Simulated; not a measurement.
# Ba2F2Br2, a composed functional: a self-consistent calculation at fixed positions

Program: an electronic-structure code (development build), plane waves with its own PAW datasets. The cell is a known structure type with other elements put in, at an estimated volume. It was generated, and needn't be a real material.

## Input

Lengths are in Å, energies in eV and positions fractional. Keys for the starting density, mixing and convergence are left out.

```yaml
crystal:
  lattice:
    - [4.495717, 0.0, 0.0]
    - [0.0, 4.495717, 0.0]
    - [0.0, 0.0, 7.392216]
  atoms:
    - { symbol: Ba, position: [0.25, 0.25, 0.2049] }
    - { symbol: Ba, position: [0.75, 0.75, 0.7951] }
    - { symbol: F, position: [0.75, 0.25, 0.0] }
    - { symbol: F, position: [0.25, 0.75, 0.0] }
    - { symbol: Br, position: [0.25, 0.25, 0.6472] }
    - { symbol: Br, position: [0.75, 0.75, 0.3528] }
kpoints:
  mp_grid: { grid: [2, 2, 2], shift: [0, 0, 0] }
magnetization:
  spin_polarized: false
scf:
  occupations: { method: fermi_dirac }
hamiltonian:
  pseudopotentials: { kind: paw }
  xc: { exchange: pbesol, correlation: pbesol, exx: { coeff: 0.371 } }
basis:
  ecutwfc: 420
```

## Result

The hybrid ran on the mesh above. Its free energy and density were then corrected to a 4×4×3 mesh, by adding the change that a PBEsol run showed between the two meshes.

- Free energy: -18948.4638 eV per cell, -3158.0773 eV per atom (its zero depends on the PAW datasets)
- Valence electrons: 48
- k-points at the start of the run: 6
- Spin: not polarised

Electrons near each atom are the smooth valence density's integral over a sphere (radii in Å: Ba 1.40, F 0.96, Br 1.40). The spheres may overlap, only waves up to 11 Å⁻¹ are summed, and the values aren't ionic charges.

| Atom | Electrons |
|---|---|
| Ba 1 | 7.31 |
| Ba 2 | 7.31 |
| F 3 | 6.74 |
| F 4 | 6.74 |
| Br 5 | 6.16 |
| Br 6 | 6.16 |

Long-wave Fourier components of the smooth valence density, as its integral over the cell times exp(-iG·r), in electrons:

| h k l | d, Å | Re | Im |
|---|---|---|---|
| 0 0 1 | 7.392 | 10.8 | 0.00 |
| 0 1 1 | 3.841 | -2.82 | 0.00 |
| 0 1 -1 | 3.841 | 2.82 | 0.00 |
| 1 0 1 | 3.841 | -2.82 | 0.00 |
| 1 0 -1 | 3.841 | 2.82 | 0.00 |
| 0 0 2 | 3.696 | 2.10 | 0.00 |
| 1 1 0 | 3.179 | -2.54 | 0.00 |
| 1 -1 0 | 3.179 | 2.54 | 0.00 |
| 1 1 1 | 2.920 | 12.5 | 0.00 |
| 1 1 -1 | 2.920 | 12.5 | 0.00 |
| 1 -1 1 | 2.920 | -12.5 | 0.00 |
| 1 -1 -1 | 2.920 | -12.5 | 0.00 |
| 0 1 2 | 2.855 | -8.37 | 0.00 |
| 0 1 -2 | 2.855 | 8.37 | 0.00 |

This state isn't known to be the ground state.
